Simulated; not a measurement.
# LaO3Mn, PBE +U: a self-consistent calculation at fixed positions

Program: an electronic-structure code (development build), plane waves with its own PAW datasets. The cell is a slab in vacuum. It was generated, and needn't be a real material.

## Input

Lengths are in Å, energies in eV and positions fractional. Keys for the starting density, mixing and convergence are left out.

```yaml
crystal:
  lattice:
    - [3.840004, 0.0, 0.0]
    - [0.124648, -3.749365, 0.0]
    - [0.0, 0.0, 18.99998923]
  atoms:
    - { symbol: La, position: [0.000618, 0.987104, 0.44996406] }
    - { symbol: O, position: [0.064721, 0.46342, 0.54344097] }
    - { symbol: O, position: [0.471813, 0.430881, 0.44736868] }
    - { symbol: O, position: [0.526668, 0.979353, 0.55263133] }
    - { symbol: Mn, position: [0.486076, 0.496023, 0.55182763] }
kpoints:
  mp_grid: { grid: [5, 5, 1], shift: [0.0, 0.0, 0.0] }
magnetization:
  spin_polarized: true
scf:
  occupations: { method: fermi_dirac, width: 0.0141 }
hamiltonian:
  pseudopotentials: { kind: paw }
  xc: pbe
  hubbard:
    projectors: all-electron-ortho-atomic
    sites: [{ species: Mn, l: d, u: 5.33, j: 0.9 }]
efield:
  axis: 3
  dipole_correction: true
  amplitude: 0.079
basis:
  ecutwfc: 420
```

## Result

- Free energy: -11851.6268 eV per cell, -2370.3254 eV per atom (its zero depends on the PAW datasets)
- Energy extrapolated to zero smearing: -11851.6268 eV per cell
- Valence electrons: 44
- k-points at the start of the run: 13
- Spin: collinear
- Total spin moment of the cell: about 4.0 μB

Electrons near each atom are the smooth valence density's integral over a sphere (radii in Å: La 1.40, O 0.95, Mn 1.40). The spheres may overlap, only waves up to 11 Å⁻¹ are summed, and the values aren't ionic charges. The spin moments are the program's own, from other spheres that don't overlap.

| Atom | Electrons | Spin moment, μB |
|---|---|---|
| La 1 | 8.16 | 0.03 |
| O 2 | 5.82 | 0.01 |
| O 3 | 5.63 | 0.01 |
| O 4 | 5.71 | 0.01 |
| Mn 5 | 15.84 | 2.82 |

Eigenvalues of the Hubbard occupation matrices (spin up; spin down):

- Mn 5 3d: 0.46 0.95 0.99 0.99 0.99; 0.07 0.09 0.13 0.15 0.30

Long-wave Fourier components of the smooth valence density, as its integral over the cell times exp(-iG·r), in electrons:

| h k l | d, Å | Re | Im |
|---|---|---|---|
| 0 0 1 | 19.000 | -41.2 | 3.12 |
| 0 0 2 | 9.500 | 33.6 | -6.05 |
| 0 0 3 | 6.333 | -22.7 | 8.51 |
| 0 0 4 | 4.750 | 10.7 | -10.2 |
| 1 0 0 | 3.838 | -11.3 | -3.14 |
| 0 0 5 | 3.800 | 0.50 | 10.8 |
| 1 0 1 | 3.762 | 10.9 | -0.97 |
| 1 0 -1 | 3.762 | 10.3 | 6.93 |
| 0 1 0 | 3.749 | -10.5 | -2.50 |
| 0 1 1 | 3.678 | 9.54 | -0.98 |
| 0 1 -1 | 3.678 | 10.4 | 5.70 |
| 1 0 2 | 3.558 | -9.03 | 4.70 |
| 1 0 -2 | 3.558 | -7.95 | -9.75 |
| 0 1 2 | 3.488 | -7.73 | 4.22 |

This state isn't known to be the ground state.
